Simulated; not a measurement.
# Fe20Gd4, a composed functional: a self-consistent calculation at fixed positions

Program: an electronic-structure code (development build), plane waves with its own PAW datasets. The cell is a slab in vacuum. It was generated, and needn't be a real material.

## Input

Lengths are in Å, energies in eV and positions fractional. Keys for the starting density, mixing and convergence are left out.

```yaml
crystal:
  lattice:
    - [4.988594, 0.0, 0.0]
    - [2.519916, 4.266376, 0.0]
    - [0.0, 0.0, 29.213522]
  atoms:
    - { symbol: Fe, position: [0.547187, 0.484754, 0.037055] }
    - { symbol: Fe, position: [0.467524, 0.524637, 0.178912] }
    - { symbol: Fe, position: [0.453701, 0.546737, 0.318596] }
    - { symbol: Fe, position: [0.468034, 0.570774, 0.463805] }
    - { symbol: Fe, position: [0.532015, 0.980016, 0.034631] }
    - { symbol: Fe, position: [0.459966, 0.02726, 0.174592] }
    - { symbol: Fe, position: [0.473089, 0.029446, 0.315692] }
    - { symbol: Fe, position: [0.412473, 0.066795, 0.459239] }
    - { symbol: Fe, position: [0.031811, 0.461693, 0.032758] }
    - { symbol: Fe, position: [0.971373, 0.526631, 0.181368] }
    - { symbol: Fe, position: [0.960812, 0.54879, 0.316716] }
    - { symbol: Fe, position: [0.921652, 0.551757, 0.456737] }
    - { symbol: Fe, position: [0.331954, 0.301689, 0.104528] }
    - { symbol: Fe, position: [0.329554, 0.325185, 0.241973] }
    - { symbol: Fe, position: [0.281631, 0.395021, 0.385952] }
    - { symbol: Fe, position: [0.255974, 0.417682, 0.529493] }
    - { symbol: Fe, position: [0.65656, 0.671199, 0.107471] }
    - { symbol: Fe, position: [0.646589, 0.711844, 0.244758] }
    - { symbol: Fe, position: [0.596435, 0.738593, 0.386537] }
    - { symbol: Fe, position: [0.614033, 0.74981, 0.524283] }
    - { symbol: Gd, position: [0.978139, 0.991761, 0.106428] }
    - { symbol: Gd, position: [0.931198, 0.070772, 0.247771] }
    - { symbol: Gd, position: [0.949173, 0.041598, 0.390439] }
    - { symbol: Gd, position: [0.942884, 0.072832, 0.530366] }
kpoints:
  mp_grid: { grid: [4, 4, 1], shift: [0.0, 0.5, 0.0] }
magnetization:
  spin_polarized: false
scf:
  occupations: { method: fermi_dirac, width: 0.0545 }
  lower_state_search: standard
hamiltonian:
  pseudopotentials: { kind: paw }
  xc: { exchange: r2scan, correlation: pbesol }
basis:
  ecutwfc: 500
```

## Result

- Free energy: -127165.2836 eV per cell, -5298.5535 eV per atom (its zero depends on the PAW datasets)
- Energy extrapolated to zero smearing: -127164.9317 eV per cell
- Valence electrons: 392
- k-points at the start of the run: 8
- Spin: not polarised

Electrons near each atom are the smooth valence density's integral over a sphere (radii in Å: Fe 1.40, Gd 1.40). The spheres may overlap, only waves up to 11 Å⁻¹ are summed, and the values aren't ionic charges.

| Atom | Electrons |
|---|---|
| Fe 1 | 15.62 |
| Fe 2 | 15.91 |
| Fe 3 | 15.87 |
| Fe 4 | 16.03 |
| Fe 5 | 15.63 |
| Fe 6 | 16.06 |
| Fe 7 | 15.94 |
| Fe 8 | 15.97 |
| Fe 9 | 15.57 |
| Fe 10 | 15.98 |
| Fe 11 | 15.87 |
| Fe 12 | 16.00 |
| Fe 13 | 15.81 |
| Fe 14 | 16.00 |
| Fe 15 | 15.80 |
| Fe 16 | 15.55 |
| Fe 17 | 15.82 |
| Fe 18 | 15.97 |
| Fe 19 | 15.86 |
| Fe 20 | 15.79 |
| Gd 21 | 15.92 |
| Gd 22 | 15.99 |
| Gd 23 | 15.93 |
| Gd 24 | 15.92 |

Long-wave Fourier components of the smooth valence density, as the integral over the cell of the density times exp(-iG·r), in electrons:

| h k l | d, Å | Re | Im |
|---|---|---|---|
| 0 0 1 | 29.213 | -44.5 | -213 |
| 0 0 2 | 14.607 | 39.7 | -18.3 |
| 0 0 3 | 9.738 | -38.9 | -48.5 |
| 0 0 4 | 7.303 | 33.4 | -28.0 |
| 0 0 5 | 5.843 | -20.8 | -14.8 |
| 0 0 6 | 4.869 | 17.6 | -42.3 |
| 1 1 0 | 4.318 | -59.9 | -6.21 |
| 1 0 0 | 4.295 | -53.9 | -1.24 |
| 1 1 1 | 4.271 | -2.78 | 38.4 |
| 1 1 -1 | 4.271 | -1.33 | -31.0 |
| 0 1 0 | 4.266 | -44.1 | 7.04 |
| 1 0 1 | 4.250 | -3.56 | 41.6 |
| 1 0 -1 | 4.250 | -2.10 | -25.4 |
| 0 1 1 | 4.222 | 4.10 | 12.8 |

This state isn't known to be the ground state. Spin polarisation was switched off, and a magnetic state may lie much lower.
